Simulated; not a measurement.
# Pd8S8, a composed functional: a self-consistent calculation at fixed positions

Program: an electronic-structure code (development build), plane waves with its own PAW datasets. The cell matches entry 9013399 of the Crystallography Open Database, at 0.995 times its volume per atom.

## Input

Lengths are in Å, energies in eV and positions fractional. Keys for the starting density, mixing and convergence are left out.

```yaml
crystal:
  lattice:
    - [6.4181183, 0.0, 0.0]
    - [0.0, 6.4181183, 0.0]
    - [0.0, 0.0, 6.59981025]
  atoms:
    - { symbol: Pd, position: [0.0, 0.0, 0.25] }
    - { symbol: Pd, position: [0.0, 0.0, 0.75] }
    - { symbol: Pd, position: [0.5, 0.0, 0.0] }
    - { symbol: Pd, position: [0.0, 0.5, 0.5] }
    - { symbol: Pd, position: [0.25713, 0.46779, 0.0] }
    - { symbol: Pd, position: [0.53221, 0.25713, 0.5] }
    - { symbol: Pd, position: [0.74287, 0.53221, 0.0] }
    - { symbol: Pd, position: [0.46779, 0.74287, 0.5] }
    - { symbol: S, position: [0.30754, 0.19361, 0.22904] }
    - { symbol: S, position: [0.80639, 0.30754, 0.72904] }
    - { symbol: S, position: [0.69246, 0.80639, 0.22904] }
    - { symbol: S, position: [0.19361, 0.69246, 0.72904] }
    - { symbol: S, position: [0.69246, 0.80639, 0.77096] }
    - { symbol: S, position: [0.19361, 0.69246, 0.27096] }
    - { symbol: S, position: [0.30754, 0.19361, 0.77096] }
    - { symbol: S, position: [0.80639, 0.30754, 0.27096] }
kpoints:
  mp_grid: { grid: [3, 3, 3], shift: [0.5, 0.5, 0.0] }
magnetization:
  spin_polarized: false
scf:
  occupations: { method: fermi_dirac }
  lower_state_search: "off"
hamiltonian:
  pseudopotentials: { kind: paw }
  xc: { exchange: { rpw86: 0.58, slater: 0.42 }, correlation: pbe }
basis:
  ecutwfc: 420
```

## Result

- Free energy: -62510.1149 eV per cell, -3906.8822 eV per atom (its zero depends on the PAW datasets)
- Energy extrapolated to zero smearing: -62510.0922 eV per cell
- Valence electrons: 192
- k-points at the start of the run: 6
- Spin: not polarised

Electrons near each atom are the smooth valence density's integral over a sphere (radii in Å: Pd 1.40, S 1.32). The spheres may overlap, only waves up to 11 Å⁻¹ are summed, and the values aren't ionic charges.

| Atom | Electrons |
|---|---|
| Pd 1 | 17.47 |
| Pd 2 | 17.47 |
| Pd 3 | 17.59 |
| Pd 4 | 17.59 |
| Pd 5 | 17.49 |
| Pd 6 | 17.49 |
| Pd 7 | 17.49 |
| Pd 8 | 17.49 |
| S 9 | 5.56 |
| S 10 | 5.56 |
| S 11 | 5.56 |
| S 12 | 5.56 |
| S 13 | 5.56 |
| S 14 | 5.56 |
| S 15 | 5.56 |
| S 16 | 5.56 |

Long-wave Fourier components of the smooth valence density, as its integral over the cell times exp(-iG·r), in electrons:

| h k l | d, Å | Re | Im |
|---|---|---|---|
| 0 1 0 | 6.418 | -0.93 | 0.00 |
| 1 0 0 | 6.418 | -0.93 | 0.00 |
| 0 1 1 | 4.601 | 3.48 | 0.00 |
| 0 1 -1 | 4.601 | 3.48 | 0.00 |
| 1 0 1 | 4.601 | -3.48 | 0.00 |
| 1 0 -1 | 4.601 | -3.48 | 0.00 |
| 1 1 0 | 4.538 | -1.49 | 0.00 |
| 1 -1 0 | 4.538 | -1.49 | 0.00 |
| 1 1 1 | 3.740 | -13.9 | 0.00 |
| 1 1 -1 | 3.740 | -13.9 | 0.00 |
| 1 -1 1 | 3.740 | 13.9 | 0.00 |
| 1 -1 -1 | 3.740 | 13.9 | 0.00 |
| 0 0 2 | 3.300 | 27.1 | 0.00 |
| 0 2 0 | 3.209 | 29.9 | 0.00 |

This state isn't known to be the ground state.
